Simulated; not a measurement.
# Cd2Rh4O8, r2SCAN: a self-consistent calculation at fixed positions

Program: an electronic-structure code (development build), plane waves with its own PAW datasets. The cell is strained, with displaced atoms. It was generated, and needn't be a real material.

## Input

Lengths are in Å, energies in eV and positions fractional. Keys for the starting density, mixing and convergence are left out.

```yaml
crystal:
  lattice:
    - [0.096758, 4.393991, 4.398945]
    - [4.492155, -0.012146, 4.507849]
    - [4.445671, 4.456411, 0.034338]
  atoms:
    - { symbol: Cd, position: [0.039081, 0.968613, 0.980735] }
    - { symbol: Cd, position: [0.279211, 0.231174, 0.245718] }
    - { symbol: Rh, position: [0.627135, 0.611536, 0.618718] }
    - { symbol: Rh, position: [0.153149, 0.621881, 0.627398] }
    - { symbol: Rh, position: [0.641556, 0.613377, 0.117819] }
    - { symbol: Rh, position: [0.626802, 0.106662, 0.651495] }
    - { symbol: O, position: [0.380892, 0.378587, 0.382767] }
    - { symbol: O, position: [0.401982, 0.8809, 0.867875] }
    - { symbol: O, position: [0.384126, 0.390896, 0.853445] }
    - { symbol: O, position: [0.855482, 0.428092, 0.839069] }
    - { symbol: O, position: [0.813374, 0.43373, 0.373454] }
    - { symbol: O, position: [0.842515, 0.901648, 0.821694] }
    - { symbol: O, position: [0.415839, 0.844044, 0.382082] }
    - { symbol: O, position: [0.862516, 0.815126, 0.449811] }
kpoints:
  mp_grid: { grid: [4, 4, 4], shift: [0.5, 0.5, 0.0] }
magnetization:
  spin_polarized: false
scf:
  occupations: { method: fermi_dirac }
  lower_state_search: "off"
hamiltonian:
  pseudopotentials: { kind: paw }
  xc: r2scan
basis:
  ecutwfc: 500
```

## Result

- Free energy: -46734.9403 eV per cell, -3338.2100 eV per atom (its zero depends on the PAW datasets)
- Energy extrapolated to zero smearing: -46734.9250 eV per cell
- Valence electrons: 156
- k-points at the start of the run: 32
- Spin: not polarised

Electrons near each atom are the smooth valence density's integral over a sphere (radii in Å: Cd 1.40, Rh 1.40, O 0.95). The spheres may overlap, only waves up to 11 Å⁻¹ are summed, and the values aren't ionic charges.

| Atom | Electrons |
|---|---|
| Cd 1 | 19.03 |
| Cd 2 | 19.10 |
| Rh 3 | 16.86 |
| Rh 4 | 16.28 |
| Rh 5 | 16.36 |
| Rh 6 | 16.82 |
| O 7 | 5.66 |
| O 8 | 5.80 |
| O 9 | 5.74 |
| O 10 | 5.64 |
| O 11 | 5.74 |
| O 12 | 5.85 |
| O 13 | 5.73 |
| O 14 | 5.64 |

Long-wave Fourier components of the smooth valence density, as its integral over the cell times exp(-iG·r), in electrons:

| h k l | d, Å | Re | Im |
|---|---|---|---|
| 0 1 0 | 5.178 | -6.42 | 10.4 |
| 1 1 1 | 5.160 | -7.36 | -0.70 |
| 0 0 1 | 5.106 | -5.48 | 11.6 |
| 1 0 0 | 5.011 | -12.3 | 3.44 |
| 1 1 0 | 4.434 | -2.55 | -0.28 |
| 1 0 1 | 4.431 | -1.30 | 0.07 |
| 0 1 1 | 4.419 | 1.40 | 2.41 |
| 1 2 1 | 3.182 | 27.1 | 0.66 |
| 0 1 -1 | 3.161 | 29.6 | -5.37 |
| 1 1 2 | 3.147 | 28.4 | -4.97 |
| 1 -1 0 | 3.110 | 27.2 | -11.6 |
| 2 1 1 | 3.108 | 28.6 | -7.71 |
| 1 0 -1 | 3.080 | 27.2 | -7.42 |
| 1 2 0 | 2.707 | 22.3 | 29.7 |

This state isn't known to be the ground state.
